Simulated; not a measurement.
# Hg2Lu2, r2SCAN +U: a self-consistent calculation at fixed positions

Program: an electronic-structure code (development build), plane waves with its own PAW datasets. The cell is strained, with displaced atoms. It was generated, and needn't be a real material.

## Input

Lengths are in Å, energies in eV and positions fractional. Keys for the starting density, mixing and convergence are left out.

```yaml
crystal:
  lattice:
    - [7.159035, 0.014911, -0.011867]
    - [0.007455, 3.564101, 0.002865]
    - [-0.005933, 0.002865, 3.589024]
  atoms:
    - { symbol: Hg, position: [0.004053, 0.124111, 0.994484] }
    - { symbol: Hg, position: [0.539442, 0.031832, 0.16939] }
    - { symbol: Lu, position: [0.232029, 0.578762, 0.519098] }
    - { symbol: Lu, position: [0.77093, 0.458471, 0.440499] }
kpoints:
  mp_grid: { grid: [3, 5, 5], shift: [0.0, 0.5, 0.0] }
magnetization:
  spin_polarized: false
scf:
  occupations: { method: fermi_dirac, width: 0.133 }
  lower_state_search: "off"
hamiltonian:
  pseudopotentials: { kind: paw }
  xc: r2scan
  hubbard:
    projectors: all-electron-ortho-atomic
    sites: [{ species: Lu, l: f, u_eff: 6.98 }]
basis:
  ecutwfc: 500
```

## Result

- Free energy: -57143.2455 eV per cell, -14285.8114 eV per atom (its zero depends on the PAW datasets)
- Energy extrapolated to zero smearing: -57143.1844 eV per cell
- Valence electrons: 90
- k-points at the start of the run: 38
- Spin: not polarised

Electrons near each atom are the smooth valence density's integral over a sphere (radii in Å: Hg 1.40, Lu 1.40). The spheres may overlap, only waves up to 11 Å⁻¹ are summed, and the values aren't ionic charges.

| Atom | Electrons |
|---|---|
| Hg 1 | 18.93 |
| Hg 2 | 18.86 |
| Lu 3 | 22.82 |
| Lu 4 | 23.16 |

Eigenvalues of the Hubbard occupation matrices (for one spin):

- Lu 3 4f: 1.00 1.00 1.00 1.00 1.00 1.00 1.00
- Lu 4 4f: 1.00 1.00 1.00 1.00 1.00 1.00 1.00

Long-wave Fourier components of the smooth valence density, as its integral over the cell times exp(-iG·r), in electrons:

| h k l | d, Å | Re | Im |
|---|---|---|---|
| 1 0 0 | 7.159 | 6.16 | 4.00 |
| 0 0 1 | 3.589 | -15.0 | -16.7 |
| 2 0 0 | 3.579 | -9.74 | -6.85 |
| 0 1 0 | 3.564 | -10.6 | -8.82 |
| 1 0 -1 | 3.213 | -8.61 | -8.76 |
| 1 0 1 | 3.204 | 14.3 | 13.4 |
| 1 1 0 | 3.196 | 6.17 | -4.97 |
| 1 -1 0 | 3.185 | -20.5 | 7.78 |
| 2 0 -1 | 2.539 | 46.3 | 0.85 |
| 0 1 1 | 2.531 | 35.8 | -17.0 |
| 2 1 0 | 2.531 | 45.3 | -18.7 |
| 2 0 1 | 2.530 | 41.1 | -7.37 |
| 0 1 -1 | 2.527 | 43.6 | -7.00 |
| 2 -1 0 | 2.520 | 42.6 | 6.36 |

This state isn't known to be the ground state.
